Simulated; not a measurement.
# PdPtF6, PBE: a self-consistent calculation at fixed positions

Program: an electronic-structure code (development build), plane waves with its own PAW datasets. The cell is strained, with displaced atoms. It was generated, and needn't be a real material.

## Input

Lengths are in Å, energies in eV and positions fractional. Keys for the starting density, mixing and convergence are left out.

```yaml
crystal:
  lattice:
    - [5.107537, -0.051751, 0.012577]
    - [-2.598586, 4.327972, -0.089121]
    - [0.041792, -2.958657, 4.781768]
  atoms:
    - { symbol: Pd, position: [0.011384, 0.024166, 0.001184] }
    - { symbol: Pt, position: [0.492538, 0.004787, 0.498025] }
    - { symbol: F, position: [0.268015, 0.14153, 0.72485] }
    - { symbol: F, position: [0.566158, 0.841426, 0.745414] }
    - { symbol: F, position: [0.907244, 0.476361, 0.751639] }
    - { symbol: F, position: [0.725117, 0.827659, 0.252568] }
    - { symbol: F, position: [0.416074, 0.153677, 0.27981] }
    - { symbol: F, position: [0.108661, 0.530718, 0.258018] }
kpoints:
  mp_grid: { grid: [4, 5, 4], shift: [0.0, 0.0, 0.0] }
magnetization:
  spin_polarized: false
scf:
  occupations: { method: fermi_dirac }
  lower_state_search: "off"
hamiltonian:
  pseudopotentials: { kind: paw }
  xc: pbe
basis:
  ecutwfc: 420
```

## Result

- Free energy: -24338.6132 eV per cell, -3042.3266 eV per atom (its zero depends on the PAW datasets)
- Energy extrapolated to zero smearing: -24338.4875 eV per cell
- Valence electrons: 78
- k-points at the start of the run: 42
- Spin: not polarised

Electrons near each atom are the smooth valence density's integral over a sphere (radii in Å: Pd 1.40, Pt 1.40, F 0.96). The spheres may overlap, only waves up to 11 Å⁻¹ are summed, and the values aren't ionic charges.

| Atom | Electrons |
|---|---|
| Pd 1 | 17.03 |
| Pt 2 | 17.82 |
| F 3 | 6.78 |
| F 4 | 6.66 |
| F 5 | 6.69 |
| F 6 | 6.67 |
| F 7 | 6.75 |
| F 8 | 6.76 |

Long-wave Fourier components of the smooth valence density, as the integral over the cell of the density times exp(-iG·r), in electrons:

| h k l | d, Å | Re | Im |
|---|---|---|---|
| 0 0 1 | 4.724 | -2.13 | -0.23 |
| 1 -1 0 | 4.201 | -2.53 | -0.31 |
| 0 1 -1 | 4.158 | -2.69 | -0.83 |
| 1 0 0 | 4.142 | -2.06 | -2.70 |
| 1 -1 1 | 3.797 | 26.6 | 2.15 |
| 1 0 -1 | 3.735 | 27.2 | 0.90 |
| 0 1 0 | 3.615 | 26.4 | -1.32 |
| 0 1 -2 | 2.787 | 19.3 | -2.76 |
| 1 -1 -1 | 2.736 | 18.8 | 3.86 |
| 1 0 1 | 2.727 | 20.6 | 1.26 |
| 2 -1 0 | 2.553 | 3.76 | 1.61 |
| 1 -2 1 | 2.521 | 5.13 | 4.10 |
| 1 1 -1 | 2.478 | 4.39 | -2.50 |
| 1 -1 2 | 2.413 | 4.31 | -1.87 |

This state isn't known to be the ground state.
